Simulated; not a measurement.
# RbBr, PBE: a self-consistent calculation at fixed positions

Program: an electronic-structure code (development build), plane waves with its own PAW datasets. The cell is a known structure type with other elements put in, then strained and with its atoms displaced. It was generated, and needn't be a real material.

## Input

Lengths are in Å, energies in eV and positions fractional. Keys for the starting density, mixing and convergence are left out.

```yaml
crystal:
  lattice:
    - [4.254353, -0.028897, -0.116494]
    - [-0.028897, 4.33049, 0.109395]
    - [-0.116494, 0.109395, 4.310769]
  atoms:
    - { symbol: Rb, position: [0.9928, 0.030435, 0.029027] }
    - { symbol: Br, position: [0.519154, 0.503985, 0.479165] }
kpoints:
  mp_grid: { grid: [4, 4, 4], shift: [0.0, 0.0, 0.0] }
magnetization:
  spin_polarized: false
scf:
  occupations: { method: gaussian, width: 0.0341 }
  lower_state_search: "off"
hamiltonian:
  pseudopotentials: { kind: paw }
  xc: pbe
basis:
  ecutwfc: 420
```

## Result

- Free energy: -6053.9342 eV per cell, -3026.9671 eV per atom (its zero depends on the PAW datasets)
- Energy extrapolated to zero smearing: -6053.9342 eV per cell
- Valence electrons: 16
- k-points at the start of the run: 36
- Spin: not polarised

Electrons near each atom are the smooth valence density's integral over a sphere (radii in Å: Rb 1.40, Br 1.40). The spheres may overlap, only waves up to 11 Å⁻¹ are summed, and the values aren't ionic charges.

| Atom | Electrons |
|---|---|
| Rb 1 | 7.44 |
| Br 2 | 6.07 |

Long-wave Fourier components of the smooth valence density, as its integral over the cell times exp(-iG·r), in electrons:

| h k l | d, Å | Re | Im |
|---|---|---|---|
| 0 1 0 | 4.326 | 1.03 | -1.01 |
| 0 0 1 | 4.302 | 1.09 | -1.69 |
| 1 0 0 | 4.249 | 1.18 | 0.83 |
| 0 1 1 | 3.130 | 7.20 | -1.27 |
| 1 0 -1 | 3.108 | 7.24 | 0.21 |
| 1 -1 0 | 3.049 | 7.10 | 0.71 |
| 1 1 0 | 3.014 | 7.03 | -1.03 |
| 0 1 -1 | 2.977 | 6.93 | -0.48 |
| 1 0 1 | 2.945 | 6.81 | -0.53 |
| 1 -1 -1 | 2.579 | 1.14 | 1.81 |
| 1 1 -1 | 2.473 | 1.43 | 0.59 |
| 1 1 1 | 2.465 | 1.20 | -0.97 |
| 1 -1 1 | 2.405 | 1.35 | 0.10 |
| 0 2 0 | 2.163 | 3.19 | -0.90 |

This state isn't known to be the ground state.
